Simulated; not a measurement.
# BeTe, HSE06: a self-consistent calculation at fixed positions

Program: an electronic-structure code (development build), plane waves with its own PAW datasets. The cell is strained, with displaced atoms. It was generated, and needn't be a real material.

## Input

Lengths are in Å, energies in eV and positions fractional. Keys for the starting density, mixing and convergence are left out.

```yaml
crystal:
  lattice:
    - [0.033458, 2.752084, 2.662783]
    - [2.799013, 0.051479, 2.644761]
    - [2.779124, 2.714174, 0.071368]
  atoms:
    - { symbol: Be, position: [0.011865, 0.001014, 0.989645] }
    - { symbol: Te, position: [0.230174, 0.258169, 0.26759] }
kpoints:
  mp_grid: { grid: [4, 4, 4], shift: [0, 0, 0] }
magnetization:
  spin_polarized: false
scf:
  occupations: { method: fermi_dirac }
hamiltonian:
  pseudopotentials: { kind: paw }
  xc: hse06
basis:
  ecutwfc: 420
```

## Result

The hybrid ran on the mesh above. Its free energy and density were then corrected to a 6×6×6 mesh, by adding the change that a PBE run showed between the two meshes.

- Free energy: -7077.9239 eV per cell, -3538.9619 eV per atom (its zero depends on the PAW datasets)
- Valence electrons: 18
- k-points at the start of the run: 36
- Spin: not polarised

Electrons near each atom are the smooth valence density's integral over a sphere (radii in Å: Be 1.31, Te 1.40). The spheres may overlap, only waves up to 11 Å⁻¹ are summed, and the values aren't ionic charges.

| Atom | Electrons |
|---|---|
| Be 1 | 2.27 |
| Te 2 | 14.42 |

Long-wave Fourier components of the smooth valence density, as its integral over the cell times exp(-iG·r), in electrons:

| h k l | d, Å | Re | Im |
|---|---|---|---|
| 1 1 1 | 3.175 | 1.06 | 9.90 |
| 1 0 0 | 3.124 | 1.87 | -9.73 |
| 0 1 0 | 3.094 | 0.15 | -9.67 |
| 0 0 1 | 3.063 | -0.43 | -9.50 |
| 0 1 1 | 2.772 | -8.20 | 1.46 |
| 1 0 1 | 2.706 | -8.14 | -0.12 |
| 1 1 0 | 2.617 | -7.87 | -0.64 |
| 1 1 2 | 1.941 | 5.66 | -0.81 |
| 1 -1 0 | 1.932 | 5.63 | 0.98 |
| 1 2 1 | 1.922 | 5.64 | -0.48 |
| 2 1 1 | 1.913 | 5.64 | 0.49 |
| 1 0 -1 | 1.884 | 5.33 | 1.26 |
| 0 1 -1 | 1.850 | 5.29 | 0.31 |
| 1 2 2 | 1.676 | -1.03 | -4.42 |

This state isn't known to be the ground state.
